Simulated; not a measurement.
# Se8Au2P2, a composed functional: a self-consistent calculation at fixed positions

Program: an electronic-structure code (development build), plane waves with its own PAW datasets. The cell is a known structure type with other elements put in, then strained and with its atoms displaced. It was generated, and needn't be a real material.

## Input

Lengths are in Å, energies in eV and positions fractional. Keys for the starting density, mixing and convergence are left out.

```yaml
crystal:
  lattice:
    - [6.167545, 0.019946, 0.021948]
    - [1.377506, 6.963332, 0.007671]
    - [0.389844, 1.649377, 8.043627]
  atoms:
    - { symbol: Se, position: [0.422508, 0.243555, 0.366197] }
    - { symbol: Se, position: [0.587972, 0.736837, 0.630468] }
    - { symbol: Se, position: [0.041489, 0.023549, 0.703168] }
    - { symbol: Se, position: [0.952859, 0.978967, 0.292796] }
    - { symbol: Se, position: [0.163529, 0.52382, 0.669236] }
    - { symbol: Se, position: [0.852202, 0.475677, 0.334229] }
    - { symbol: Au, position: [0.004643, 0.995896, 0.007214] }
    - { symbol: Au, position: [0.494867, 0.499163, 0.505857] }
    - { symbol: Se, position: [0.712339, 0.296456, 0.988151] }
    - { symbol: Se, position: [0.283609, 0.712277, 0.016058] }
    - { symbol: P, position: [0.734041, 0.245317, 0.245829] }
    - { symbol: P, position: [0.264419, 0.756768, 0.756284] }
kpoints:
  mp_grid: { grid: [3, 3, 3], shift: [0.0, 0.5, 0.5] }
magnetization:
  spin_polarized: false
scf:
  occupations: { method: fermi_dirac }
  lower_state_search: "off"
hamiltonian:
  pseudopotentials: { kind: paw }
  xc: { exchange: rpbe, correlation: lda }
basis:
  ecutwfc: 420
```

## Result

- Free energy: -72168.1961 eV per cell, -6014.0163 eV per atom (its zero depends on the PAW datasets)
- Energy extrapolated to zero smearing: -72168.1945 eV per cell
- Valence electrons: 176
- k-points at the start of the run: 14
- Spin: not polarised

Electrons near each atom are the smooth valence density's integral over a sphere (radii in Å: Se 1.40, Au 1.40, P 1.39). The spheres may overlap, only waves up to 11 Å⁻¹ are summed, and the values aren't ionic charges.

| Atom | Electrons |
|---|---|
| Se 1 | 15.25 |
| Se 2 | 15.28 |
| Se 3 | 15.29 |
| Se 4 | 15.41 |
| Se 5 | 15.28 |
| Se 6 | 15.14 |
| Au 7 | 18.13 |
| Au 8 | 18.13 |
| Se 9 | 15.28 |
| Se 10 | 15.33 |
| P 11 | 5.69 |
| P 12 | 5.59 |

Long-wave Fourier components of the smooth valence density, as its integral over the cell times exp(-iG·r), in electrons:

| h k l | d, Å | Re | Im |
|---|---|---|---|
| 0 0 1 | 8.041 | -13.3 | -0.73 |
| 0 1 0 | 6.817 | -7.95 | 0.22 |
| 1 0 0 | 6.046 | 11.5 | -0.57 |
| 0 1 1 | 5.808 | 6.11 | -2.13 |
| 1 1 0 | 5.024 | 65.4 | 0.55 |
| 1 0 1 | 4.859 | 47.2 | -2.08 |
| 1 0 -1 | 4.807 | 5.15 | 0.99 |
| 0 1 -1 | 4.750 | 53.7 | 3.34 |
| 1 1 1 | 4.599 | 41.7 | 0.51 |
| 1 -1 0 | 4.147 | 22.0 | -1.11 |
| 0 0 2 | 4.021 | 11.5 | -3.23 |
| 1 1 -1 | 3.988 | 25.2 | -1.55 |
| 1 -1 -1 | 3.871 | -1.58 | -4.12 |
| 0 1 2 | 3.815 | 15.1 | 1.51 |

This state isn't known to be the ground state.
